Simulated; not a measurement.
# F4ClCd2Dy, PBE +U: a self-consistent calculation at fixed positions

Program: an electronic-structure code (development build), plane waves with its own PAW datasets. The cell is a crystal's, with a point defect. It was generated, and needn't be a real material.

## Input

Lengths are in Å, energies in eV and positions fractional. Keys for the starting density, mixing and convergence are left out.

```yaml
crystal:
  lattice:
    - [3.935886, -0.051682, 0.034592]
    - [-0.051682, 3.589978, -0.059431]
    - [0.07979, -0.137085, 8.625917]
  atoms:
    - { symbol: F, position: [0.485807, 0.003941, 0.849419] }
    - { symbol: F, position: [0.023153, 0.511059, 0.839796] }
    - { symbol: Cl, position: [0.515125, 0.990759, 0.156893] }
    - { symbol: F, position: [0.029044, 0.503491, 0.160534] }
    - { symbol: F, position: [0.980751, 0.008454, 0.50011] }
    - { symbol: Cd, position: [0.511988, 0.519488, 0.72663] }
    - { symbol: Cd, position: [0.498835, 0.50158, 0.276322] }
    - { symbol: Dy, position: [0.999047, 0.990283, 0.999319] }
kpoints:
  mp_grid: { grid: [5, 5, 2], shift: [0.0, 0.5, 0.5] }
magnetization:
  spin_polarized: true
scf:
  occupations: { method: fermi_dirac }
hamiltonian:
  pseudopotentials: { kind: paw }
  xc: pbe
  hubbard:
    projectors: all-electron-ortho-atomic
    sites: [{ species: Dy, l: f, u_eff: 7.25 }]
total_charge: 1
basis:
  ecutwfc: 420
```

## Result

- Free energy: -31436.6475 eV per cell, -3929.5809 eV per atom (its zero depends on the PAW datasets)
- Energy extrapolated to zero smearing: -31436.6169 eV per cell
- Valence electrons: 94
- k-points at the start of the run: 25
- Spin: collinear
- Total spin moment of the cell: about 5.2 μB

Electrons near each atom are the smooth valence density's integral over a sphere (radii in Å: F 0.96, Cl 1.28, Cd 1.40, Dy 1.40). The spheres may overlap, only waves up to 11 Å⁻¹ are summed, and the values aren't ionic charges. The spin moments are the program's own, from other spheres that don't overlap.

| Atom | Electrons | Spin moment, μB |
|---|---|---|
| F 1 | 6.79 | 0.00 |
| F 2 | 6.77 | 0.00 |
| Cl 3 | 7.03 | 0.00 |
| F 4 | 6.80 | 0.00 |
| F 5 | 6.52 | 0.01 |
| Cd 6 | 18.70 | 0.00 |
| Cd 7 | 19.29 | 0.01 |
| Dy 8 | 18.04 | 4.91 |

Eigenvalues of the Hubbard occupation matrices (spin up; spin down):

- Dy 8 4f: 1.00 1.00 1.00 1.00 1.00 1.00 1.00; 0.01 0.01 0.01 0.01 0.02 1.00 1.00

Long-wave Fourier components of the smooth valence density, as its integral over the cell times exp(-iG·r), in electrons:

| h k l | d, Å | Re | Im |
|---|---|---|---|
| 0 0 1 | 8.621 | 20.4 | 0.32 |
| 0 0 2 | 4.311 | -18.0 | 1.92 |
| 1 0 0 | 3.934 | -8.77 | -0.16 |
| 1 0 1 | 3.603 | 12.4 | -3.01 |
| 0 1 0 | 3.588 | -11.2 | 3.14 |
| 1 0 -1 | 3.556 | 13.5 | -0.75 |
| 0 1 -1 | 3.351 | 13.0 | -0.23 |
| 0 1 1 | 3.275 | 9.75 | 2.62 |
| 1 0 2 | 2.931 | 42.3 | -1.64 |
| 1 0 -2 | 2.881 | 40.0 | 2.95 |
| 0 0 3 | 2.874 | -0.54 | 0.79 |
| 0 1 -2 | 2.802 | 42.8 | -3.06 |
| 0 1 2 | 2.715 | 42.7 | 0.34 |
| 1 -1 0 | 2.687 | 23.1 | 2.12 |

This state isn't known to be the ground state. An open f shell has many self-consistent states, and a run often ends in a higher one.
